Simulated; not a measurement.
# Cu2Sc2O4, PBE: a self-consistent calculation at fixed positions

Program: an electronic-structure code (development build), plane waves with its own PAW datasets. The cell matches entry 4000166 of the Crystallography Open Database, at 0.979 times its volume per atom.

## Input

Lengths are in Å, energies in eV and positions fractional. Keys for the starting density, mixing and convergence are left out.

```yaml
crystal:
  lattice:
    - [3.21237814, 0.0, 0.0]
    - [-1.60618907, 2.78200266, 0.0]
    - [0.0, 0.0, 11.34066677]
  atoms:
    - { symbol: Cu, position: [0.3333, 0.6667, 0.25], spin: 1, spin_axis: [-0.68725, -0.13755, -0.71328] }
    - { symbol: Cu, position: [0.6666, 0.3333, 0.75], spin: 1, spin_axis: [0.89511, 0.29682, -0.33267] }
    - { symbol: Sc, position: [0.0, 0.0, 0.0] }
    - { symbol: Sc, position: [0.0, 0.0, 0.5] }
    - { symbol: O, position: [0.3333, 0.6667, 0.08984] }
    - { symbol: O, position: [0.6666, 0.3333, 0.58984] }
    - { symbol: O, position: [0.3333, 0.6667, 0.41016] }
    - { symbol: O, position: [0.6667, 0.3334, 0.91016] }
kpoints:
  mp_grid: { grid: [6, 6, 2], shift: [0.0, 0.0, 0.0] }
magnetization:
  noncollinear: true
  spin_orbit: false
scf:
  occupations: { method: fermi_dirac }
hamiltonian:
  pseudopotentials: { kind: paw }
  xc: pbe
basis:
  ecutwfc: 420
```

## Result

- Free energy: -19800.7366 eV per cell, -2475.0921 eV per atom (its zero depends on the PAW datasets)
- Energy extrapolated to zero smearing: -19800.7366 eV per cell
- Valence electrons: 84
- k-points at the start of the run: 40
- Spin: spinor wavefunctions, with every site's spin moment under 0.01 μB

Electrons near each atom are the smooth valence density's integral over a sphere (radii in Å: Cu 1.40, Sc 1.40, O 0.95). The spheres may overlap, only waves up to 11 Å⁻¹ are summed, and the values aren't ionic charges.

| Atom | Electrons |
|---|---|
| Cu 1 | 19.07 |
| Cu 2 | 19.07 |
| Sc 3 | 10.00 |
| Sc 4 | 10.00 |
| O 5 | 5.79 |
| O 6 | 5.79 |
| O 7 | 5.79 |
| O 8 | 5.79 |

Long-wave Fourier components of the smooth valence density, as its integral over the cell times exp(-iG·r), in electrons:

| h k l | d, Å | Re | Im |
|---|---|---|---|
| 0 0 2 | 5.670 | -7.22 | 0.00 |
| 0 0 4 | 2.835 | 29.5 | 0.00 |
| 0 1 0 | 2.782 | -10.8 | 0.00 |
| 1 0 0 | 2.782 | -10.8 | -0.01 |
| 1 -1 0 | 2.782 | -10.8 | -0.01 |
| 0 1 1 | 2.702 | 31.6 | 0.00 |
| 0 1 -1 | 2.702 | -31.6 | 0.00 |
| 1 0 1 | 2.702 | -31.6 | -0.01 |
| 1 0 -1 | 2.702 | 31.6 | 0.01 |
| 1 -1 1 | 2.702 | 31.6 | 0.01 |
| 1 -1 -1 | 2.702 | -31.6 | -0.01 |
| 0 1 2 | 2.498 | 20.5 | 0.00 |
| 0 1 -2 | 2.498 | 20.5 | 0.00 |
| 1 0 2 | 2.498 | 20.5 | 0.01 |

This state isn't known to be the ground state.
